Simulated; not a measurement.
# Li5F4SiCu2, PBE: a self-consistent calculation at fixed positions

Program: an electronic-structure code (development build), plane waves with its own PAW datasets. The cell is a stack of two films. It was generated, and needn't be a real material.

## Input

Lengths are in Å, energies in eV and positions fractional. Keys for the starting density, mixing and convergence are left out.

```yaml
crystal:
  lattice:
    - [3.604653, 0.058493, -0.042259]
    - [1.852982, 3.036279, 0.023019]
    - [-0.143107, 0.172636, 11.864782]
  atoms:
    - { symbol: Li, position: [0.523975, 0.474225, 0.040203] }
    - { symbol: Li, position: [0.82608, 0.866014, 0.169261] }
    - { symbol: Li, position: [0.178845, 0.105368, 0.315182] }
    - { symbol: Li, position: [0.495413, 0.446422, 0.429754] }
    - { symbol: F, position: [0.192308, 0.159652, 0.091858] }
    - { symbol: F, position: [0.491775, 0.494074, 0.221374] }
    - { symbol: F, position: [0.836423, 0.804603, 0.364976] }
    - { symbol: F, position: [0.163804, 0.161284, 0.500776] }
    - { symbol: Li, position: [0.84987, 0.113392, 0.898255] }
    - { symbol: Si, position: [0.128512, 0.469496, 0.712534] }
    - { symbol: Cu, position: [0.546903, 0.772559, 0.816077] }
    - { symbol: Cu, position: [0.802269, 0.198155, 0.607145] }
kpoints:
  mp_grid: { grid: [6, 6, 2], shift: [0.5, 0.0, 0.5] }
magnetization:
  spin_polarized: false
scf:
  occupations: { method: fermi_dirac }
  lower_state_search: "off"
hamiltonian:
  pseudopotentials: { kind: paw }
  xc: pbe
basis:
  ecutwfc: 420
```

## Result

- Free energy: -18148.7996 eV per cell, -1512.4000 eV per atom (its zero depends on the PAW datasets)
- Energy extrapolated to zero smearing: -18148.7668 eV per cell
- Valence electrons: 85
- k-points at the start of the run: 36
- Spin: not polarised

Electrons near each atom are the smooth valence density's integral over a sphere (radii in Å: Li 1.40, F 0.96, Si 1.40, Cu 1.40). The spheres may overlap, only waves up to 11 Å⁻¹ are summed, and the values aren't ionic charges.

| Atom | Electrons |
|---|---|
| Li 1 | 2.93 |
| Li 2 | 3.03 |
| Li 3 | 2.97 |
| Li 4 | 3.02 |
| F 5 | 6.70 |
| F 6 | 6.73 |
| F 7 | 6.73 |
| F 8 | 6.76 |
| Li 9 | 3.14 |
| Si 10 | 3.56 |
| Cu 11 | 18.81 |
| Cu 12 | 19.07 |

Long-wave Fourier components of the smooth valence density, as its integral over the cell times exp(-iG·r), in electrons:

| h k l | d, Å | Re | Im |
|---|---|---|---|
| 0 0 1 | 11.858 | -9.62 | 11.3 |
| 0 0 2 | 5.929 | -6.86 | -4.41 |
| 0 0 3 | 3.953 | -12.1 | 3.19 |
| 1 1 0 | 3.137 | 8.06 | -16.4 |
| 1 0 0 | 3.045 | -7.41 | 13.6 |
| 1 1 -1 | 3.037 | -21.9 | -8.19 |
| 1 1 1 | 3.028 | 3.57 | -3.39 |
| 0 1 0 | 3.005 | 8.30 | -5.68 |
| 1 0 -1 | 2.975 | -0.41 | -2.27 |
| 0 0 4 | 2.965 | -15.1 | -20.5 |
| 0 1 1 | 2.934 | -6.90 | 19.9 |
| 1 0 1 | 2.924 | -24.6 | -15.1 |
| 0 1 -1 | 2.892 | -1.60 | 8.29 |
| 1 1 -2 | 2.779 | -0.41 | 19.3 |

This state isn't known to be the ground state.
